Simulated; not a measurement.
# RuV, r2SCAN: a self-consistent calculation at fixed positions

Program: an electronic-structure code (development build), plane waves with its own PAW datasets. The cell is a known structure type with other elements put in, at an estimated volume. It was generated, and needn't be a real material.

## Input

Lengths are in Å, energies in eV and positions fractional. Keys for the starting density, mixing and convergence are left out.

```yaml
crystal:
  lattice:
    - [3.102152, 0.0, 0.0]
    - [0.0, 3.102152, 0.0]
    - [0.0, 0.0, 3.102152]
  atoms:
    - { symbol: Ru, position: [0.5, 0.5, 0.5] }
    - { symbol: V, position: [0.0, 0.0, 0.0] }
kpoints:
  mp_grid: { grid: [6, 6, 6], shift: [0.5, 0.5, 0.5] }
magnetization:
  spin_polarized: false
scf:
  occupations: { method: gaussian, width: 0.1529 }
  lower_state_search: "off"
hamiltonian:
  pseudopotentials: { kind: paw }
  xc: r2scan
basis:
  ecutwfc: 500
```

## Result

- Free energy: -8808.0809 eV per cell, -4404.0404 eV per atom (its zero depends on the PAW datasets)
- Energy extrapolated to zero smearing: -8808.0567 eV per cell
- Valence electrons: 29
- k-points at the start of the run: 10
- Spin: not polarised

Electrons near each atom are the smooth valence density's integral over a sphere (radii in Å: Ru 1.40, V 1.40). The spheres may overlap, only waves up to 11 Å⁻¹ are summed, and the values aren't ionic charges.

| Atom | Electrons |
|---|---|
| Ru 1 | 15.16 |
| V 2 | 12.22 |

Long-wave Fourier components of the smooth valence density, as its integral over the cell times exp(-iG·r), in electrons:

| h k l | d, Å | Re | Im |
|---|---|---|---|
| 0 0 1 | 3.102 | -1.44 | 0.00 |
| 0 1 0 | 3.102 | -1.44 | 0.00 |
| 1 0 0 | 3.102 | -1.44 | 0.00 |
| 0 1 1 | 2.194 | 12.8 | 0.00 |
| 0 1 -1 | 2.194 | 12.8 | 0.00 |
| 1 0 1 | 2.194 | 12.8 | 0.00 |
| 1 0 -1 | 2.194 | 12.8 | 0.00 |
| 1 1 0 | 2.194 | 12.8 | 0.00 |
| 1 -1 0 | 2.194 | 12.8 | 0.00 |
| 1 1 1 | 1.791 | 0.24 | 0.00 |
| 1 1 -1 | 1.791 | 0.24 | 0.00 |
| 1 -1 1 | 1.791 | 0.24 | 0.00 |
| 1 -1 -1 | 1.791 | 0.24 | 0.00 |
| 0 0 2 | 1.551 | 7.27 | 0.00 |

This state isn't known to be the ground state.
